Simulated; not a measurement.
# Cd2Te4O2, PBEsol: a self-consistent calculation at fixed positions

Program: an electronic-structure code (development build), plane waves with its own PAW datasets. The cell is a known structure type with other elements put in, then strained and with its atoms displaced. It was generated, and needn't be a real material.

## Input

Lengths are in Å, energies in eV and positions fractional. Keys for the starting density, mixing and convergence are left out.

```yaml
crystal:
  lattice:
    - [-3.896838, 4.000854, 3.260936]
    - [4.080716, -4.050748, 3.536758]
    - [3.877843, 4.031753, -3.319805]
  atoms:
    - { symbol: Cd, position: [0.251682, 0.258635, 0.002089] }
    - { symbol: Cd, position: [0.749518, 0.741288, 0.991916] }
    - { symbol: Te, position: [0.683463, 0.194599, 0.862493] }
    - { symbol: Te, position: [0.193496, 0.327138, 0.505616] }
    - { symbol: Te, position: [0.331539, 0.820359, 0.150506] }
    - { symbol: Te, position: [0.819927, 0.672772, 0.49542] }
    - { symbol: O, position: [0.745763, 0.252536, 0.489555] }
    - { symbol: O, position: [0.245308, 0.755415, 0.506092] }
kpoints:
  mp_grid: { grid: [4, 4, 3], shift: [0.0, 0.5, 0.0] }
magnetization:
  spin_polarized: false
scf:
  occupations: { method: fermi_dirac }
  lower_state_search: "off"
hamiltonian:
  pseudopotentials: { kind: paw }
  xc: pbesol
basis:
  ecutwfc: 420
```

## Result

- Free energy: -45088.3643 eV per cell, -5636.0455 eV per atom (its zero depends on the PAW datasets)
- Energy extrapolated to zero smearing: -45088.2589 eV per cell
- Valence electrons: 116
- k-points at the start of the run: 24
- Spin: not polarised

Electrons near each atom are the smooth valence density's integral over a sphere (radii in Å: Cd 1.40, Te 1.40, O 0.95). The spheres may overlap, only waves up to 11 Å⁻¹ are summed, and the values aren't ionic charges.

| Atom | Electrons |
|---|---|
| Cd 1 | 18.52 |
| Cd 2 | 18.52 |
| Te 3 | 13.78 |
| Te 4 | 13.78 |
| Te 5 | 13.76 |
| Te 6 | 13.77 |
| O 7 | 5.29 |
| O 8 | 5.30 |

Long-wave Fourier components of the smooth valence density, as its integral over the cell times exp(-iG·r), in electrons:

| h k l | d, Å | Re | Im |
|---|---|---|---|
| 1 -1 0 | 5.662 | 14.3 | -1.43 |
| 0 0 1 | 5.638 | 13.8 | -0.07 |
| 0 1 0 | 5.307 | -3.93 | -0.51 |
| 0 1 -1 | 5.223 | -1.61 | 0.12 |
| 1 0 0 | 5.149 | -1.83 | 0.11 |
| 1 0 -1 | 5.030 | 0.52 | 0.36 |
| 1 -1 1 | 4.016 | 13.5 | 2.32 |
| 1 -1 -1 | 3.975 | 12.0 | -0.41 |
| 1 1 -1 | 3.395 | 2.55 | -1.14 |
| 1 -2 0 | 3.233 | -28.7 | 0.52 |
| 1 -2 1 | 3.224 | 27.7 | -0.89 |
| 0 1 1 | 3.207 | 25.5 | -1.70 |
| 1 0 1 | 3.181 | -26.6 | 2.02 |
| 0 1 -2 | 3.151 | -27.6 | -0.70 |

This state isn't known to be the ground state.
